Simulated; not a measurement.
# PtLu, a composed functional: a self-consistent calculation at fixed positions

Program: an electronic-structure code (development build), plane waves with its own PAW datasets. The cell is a known structure type with other elements put in, then strained and with its atoms displaced. It was generated, and needn't be a real material.

## Input

Lengths are in Å, energies in eV and positions fractional. Keys for the starting density, mixing and convergence are left out.

```yaml
crystal:
  lattice:
    - [3.447692, -0.089831, 0.062056]
    - [-0.089831, 3.430185, -0.006746]
    - [0.062056, -0.006746, 3.437216]
  atoms:
    - { symbol: Pt, position: [0.926697, 0.004627, 0.976119] }
    - { symbol: Lu, position: [0.557285, 0.542146, 0.445089] }
kpoints:
  mp_grid: { grid: [5, 5, 5], shift: [0.0, 0.5, 0.5] }
magnetization:
  spin_polarized: false
scf:
  occupations: { method: gaussian, width: 0.1915 }
  lower_state_search: "off"
hamiltonian:
  pseudopotentials: { kind: paw }
  xc: { exchange: r2scan, correlation: pbesol }
basis:
  ecutwfc: 500
```

## Result

- Free energy: -27307.9271 eV per cell, -13653.9635 eV per atom (its zero depends on the PAW datasets)
- Energy extrapolated to zero smearing: -27307.9152 eV per cell
- Valence electrons: 43
- k-points at the start of the run: 63
- Spin: not polarised

Electrons near each atom are the smooth valence density's integral over a sphere (radii in Å: Pt 1.40, Lu 1.40). The spheres may overlap, only waves up to 11 Å⁻¹ are summed, and the values aren't ionic charges.

| Atom | Electrons |
|---|---|
| Pt 1 | 17.16 |
| Lu 2 | 23.05 |

Long-wave Fourier components of the smooth valence density, as its integral over the cell times exp(-iG·r), in electrons:

| h k l | d, Å | Re | Im |
|---|---|---|---|
| 1 0 0 | 3.442 | -6.32 | 12.1 |
| 0 0 1 | 3.436 | -5.26 | -4.45 |
| 0 1 0 | 3.427 | -5.58 | 4.51 |
| 1 -1 0 | 2.494 | 23.0 | 2.75 |
| 1 0 1 | 2.477 | 22.4 | 4.84 |
| 0 1 -1 | 2.429 | 20.7 | -10.0 |
| 0 1 1 | 2.423 | 23.3 | 2.23 |
| 1 0 -1 | 2.389 | 19.2 | -6.93 |
| 1 1 0 | 2.368 | 19.4 | -5.03 |
| 1 -1 1 | 2.046 | -7.25 | 0.72 |
| 1 -1 -1 | 1.992 | -5.49 | 7.42 |
| 1 1 1 | 1.971 | -6.83 | 6.78 |
| 1 1 -1 | 1.929 | -1.26 | 11.6 |
| 2 0 0 | 1.721 | 10.8 | -3.15 |

This state isn't known to be the ground state.
